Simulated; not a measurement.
# Pb2Se2O8, LDA with spin-orbit coupling: a self-consistent calculation at fixed positions

Program: an electronic-structure code (development build), plane waves with its own PAW datasets. The cell is a known structure type with other elements put in, at an estimated volume. It was generated, and needn't be a real material.

## Input

Lengths are in Å, energies in eV and positions fractional. Keys for the starting density, mixing and convergence are left out.

```yaml
crystal:
  lattice:
    - [0.0, 4.880218, 0.0]
    - [5.341003, 0.0, 0.0]
    - [-1.679513, 2.440109, -5.857198]
  atoms:
    - { symbol: Pb, position: [0.74139, 0.25, 0.0] }
    - { symbol: Pb, position: [0.25861, 0.75, 0.0] }
    - { symbol: Se, position: [0.0, 0.5, 0.5] }
    - { symbol: Se, position: [0.5, 0.0, 0.5] }
    - { symbol: O, position: [0.0144, 0.4392, 0.2068] }
    - { symbol: O, position: [0.2212, 0.0608, 0.7932] }
    - { symbol: O, position: [0.9856, 0.5608, 0.7932] }
    - { symbol: O, position: [0.7788, 0.9392, 0.2068] }
    - { symbol: O, position: [0.7476, 0.8255, 0.6056] }
    - { symbol: O, position: [0.3532, 0.6745, 0.3944] }
    - { symbol: O, position: [0.2524, 0.1745, 0.3944] }
    - { symbol: O, position: [0.6468, 0.3255, 0.6056] }
kpoints:
  mp_grid: { grid: [4, 4, 3], shift: [0.0, 0.5, 0.0] }
magnetization:
  noncollinear: true
  spin_orbit: true
scf:
  occupations: { method: fermi_dirac, width: 0.0311 }
hamiltonian:
  pseudopotentials: { kind: paw_fr }
  xc: lda
basis:
  ecutwfc: 420
```

## Result

- Free energy: -38474.2998 eV per cell, -3206.1917 eV per atom (its zero depends on the PAW datasets)
- Energy extrapolated to zero smearing: -38474.2998 eV per cell
- Valence electrons: 108
- k-points at the start of the run: 24
- Spin: spinor wavefunctions, with every site's spin moment under 0.01 μB

Electrons near each atom are the smooth valence density's integral over a sphere (radii in Å: Pb 1.40, Se 1.40, O 0.95). The spheres may overlap, only waves up to 11 Å⁻¹ are summed, and the values aren't ionic charges.

| Atom | Electrons |
|---|---|
| Pb 1 | 11.92 |
| Pb 2 | 11.92 |
| Se 3 | 16.20 |
| Se 4 | 16.20 |
| O 5 | 5.61 |
| O 6 | 5.61 |
| O 7 | 5.61 |
| O 8 | 5.61 |
| O 9 | 5.59 |
| O 10 | 5.59 |
| O 11 | 5.59 |
| O 12 | 5.59 |

Long-wave Fourier components of the smooth valence density, as its integral over the cell times exp(-iG·r), in electrons:

| h k l | d, Å | Re | Im |
|---|---|---|---|
| 0 0 1 | 5.857 | -16.5 | 0.00 |
| 1 0 0 | 4.505 | 4.71 | 0.00 |
| 1 0 1 | 4.505 | 4.71 | 0.00 |
| 1 1 0 | 3.579 | -16.1 | 0.00 |
| 1 -1 1 | 3.579 | 16.1 | 0.00 |
| 1 1 1 | 3.221 | 36.8 | 0.00 |
| 1 -1 0 | 3.221 | -36.8 | 0.00 |
| 1 0 2 | 3.049 | 8.27 | 0.00 |
| 1 0 -1 | 3.049 | 8.27 | 0.00 |
| 0 0 2 | 2.929 | 24.3 | 0.00 |
| 1 1 -1 | 2.911 | 29.1 | 0.00 |
| 1 -1 2 | 2.911 | -29.1 | 0.00 |
| 0 2 -1 | 2.633 | -24.5 | 0.00 |
| 0 2 0 | 2.567 | 8.62 | 0.00 |

This state isn't known to be the ground state.
